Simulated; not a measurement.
# B6Nd, PBE: a self-consistent calculation at fixed positions

Program: an electronic-structure code (development build), plane waves with its own PAW datasets. The cell is a known structure type with other elements put in, then strained and with its atoms displaced. It was generated, and needn't be a real material.

## Input

Lengths are in Å, energies in eV and positions fractional. Keys for the starting density, mixing and convergence are left out.

```yaml
crystal:
  lattice:
    - [4.005529, 0.035784, 0.004237]
    - [0.035784, 4.077747, -0.028371]
    - [0.004237, -0.028371, 4.096687]
  atoms:
    - { symbol: B, position: [0.193833, 0.510278, 0.476073] }
    - { symbol: B, position: [0.499229, 0.182841, 0.495377] }
    - { symbol: B, position: [0.770443, 0.516388, 0.476009] }
    - { symbol: B, position: [0.52423, 0.798145, 0.467836] }
    - { symbol: B, position: [0.489301, 0.499983, 0.203845] }
    - { symbol: B, position: [0.490818, 0.483601, 0.806022] }
    - { symbol: Nd, position: [0.968035, 0.979348, 0.004438], spin: 3.0 }
kpoints:
  mp_grid: { grid: [5, 5, 5], shift: [0.0, 0.0, 0.0] }
magnetization:
  spin_polarized: true
scf:
  occupations: { method: fermi_dirac }
hamiltonian:
  pseudopotentials: { kind: paw }
  xc: pbe
basis:
  ecutwfc: 420
```

## Result

- Free energy: -8268.8643 eV per cell, -1181.2663 eV per atom (its zero depends on the PAW datasets)
- Energy extrapolated to zero smearing: -8268.7975 eV per cell
- Valence electrons: 32
- k-points at the start of the run: 63
- Spin: collinear
- Total spin moment of the cell: about 3.4 μB

Electrons near each atom are the smooth valence density's integral over a sphere (radii in Å: B 1.15, Nd 1.40). The spheres may overlap, only waves up to 11 Å⁻¹ are summed, and the values aren't ionic charges. The spin moments are the program's own, from other spheres that don't overlap.

| Atom | Electrons | Spin moment, μB |
|---|---|---|
| B 1 | 3.60 | 0.00 |
| B 2 | 3.64 | 0.00 |
| B 3 | 4.01 | 0.00 |
| B 4 | 3.98 | 0.00 |
| B 5 | 4.03 | 0.00 |
| B 6 | 3.49 | 0.00 |
| Nd 7 | 11.58 | 3.23 |

Long-wave Fourier components of the smooth valence density, as the integral over the cell of the density times exp(-iG·r), in electrons:

| h k l | d, Å | Re | Im |
|---|---|---|---|
| 0 0 1 | 4.096 | 2.21 | -1.41 |
| 0 1 0 | 4.077 | 2.22 | 1.41 |
| 1 0 0 | 4.005 | 1.66 | 1.96 |
| 0 1 -1 | 2.910 | 6.73 | 0.24 |
| 1 1 0 | 2.883 | 6.73 | 2.33 |
| 0 1 1 | 2.870 | 7.43 | 0.68 |
| 1 0 1 | 2.867 | 7.32 | 0.97 |
| 1 0 -1 | 2.861 | 7.13 | 0.76 |
| 1 -1 0 | 2.832 | 7.39 | 0.45 |
| 1 1 -1 | 2.367 | 6.53 | 1.64 |
| 1 1 1 | 2.349 | 6.02 | 1.57 |
| 1 -1 1 | 2.342 | 6.29 | 0.26 |
| 1 -1 -1 | 2.317 | 5.61 | 0.45 |
| 0 0 2 | 2.048 | 4.78 | 0.57 |

This state isn't known to be the ground state. An open f shell has many self-consistent states, and a run often ends in a higher one.
